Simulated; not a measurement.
# LaSi2Ir2, a composed functional: a self-consistent calculation at fixed positions

Program: an electronic-structure code (development build), plane waves with its own PAW datasets. The cell is a known structure type with other elements put in, at an estimated volume. It was generated, and needn't be a real material.

## Input

Lengths are in Å, energies in eV and positions fractional. Keys for the starting density, mixing and convergence are left out.

```yaml
crystal:
  lattice:
    - [0.0, 4.101997, 0.0]
    - [4.101997, 0.0, 0.0]
    - [2.050999, 2.050999, -5.145362]
  atoms:
    - { symbol: La, position: [0.0, 0.0, 0.0] }
    - { symbol: Si, position: [0.38, 0.38, 0.24] }
    - { symbol: Si, position: [0.62, 0.62, 0.76] }
    - { symbol: Ir, position: [0.75, 0.25, 0.5] }
    - { symbol: Ir, position: [0.25, 0.75, 0.5] }
kpoints:
  mp_grid: { grid: [5, 5, 4], shift: [0.0, 0.0, 0.0] }
magnetization:
  spin_polarized: false
scf:
  occupations: { method: methfessel_paxton, width: 0.0128 }
  lower_state_search: "off"
hamiltonian:
  pseudopotentials: { kind: paw }
  xc: { exchange: rpw86, correlation: lyp }
basis:
  ecutwfc: 420
```

## Result

- Free energy: -31598.4903 eV per cell, -6319.6981 eV per atom (its zero depends on the PAW datasets)
- Energy extrapolated to zero smearing: -31598.4902 eV per cell
- Valence electrons: 53
- k-points at the start of the run: 33
- Spin: not polarised

Electrons near each atom are the smooth valence density's integral over a sphere (radii in Å: La 1.40, Si 1.40, Ir 1.40). The spheres may overlap, only waves up to 11 Å⁻¹ are summed, and the values aren't ionic charges.

| Atom | Electrons |
|---|---|
| La 1 | 8.32 |
| Si 2 | 3.97 |
| Si 3 | 3.97 |
| Ir 4 | 16.20 |
| Ir 5 | 16.20 |

Long-wave Fourier components of the smooth valence density, as its integral over the cell times exp(-iG·r), in electrons:

| h k l | d, Å | Re | Im |
|---|---|---|---|
| 0 0 1 | 5.145 | -20.2 | 0.00 |
| 0 1 0 | 3.810 | 2.96 | 0.00 |
| 0 1 1 | 3.810 | 2.96 | 0.00 |
| 1 0 0 | 3.810 | 2.96 | 0.00 |
| 1 0 1 | 3.810 | 2.96 | 0.00 |
| 1 1 1 | 2.901 | -13.5 | 0.00 |
| 1 -1 0 | 2.901 | -13.5 | 0.00 |
| 0 1 2 | 2.631 | 4.04 | 0.00 |
| 0 1 -1 | 2.631 | 4.04 | 0.00 |
| 1 0 2 | 2.631 | 4.04 | 0.00 |
| 1 0 -1 | 2.631 | 4.04 | 0.00 |
| 0 0 2 | 2.573 | 18.2 | 0.00 |
| 1 1 0 | 2.527 | 19.3 | 0.00 |
| 1 1 2 | 2.527 | 19.3 | 0.00 |

This state isn't known to be the ground state.
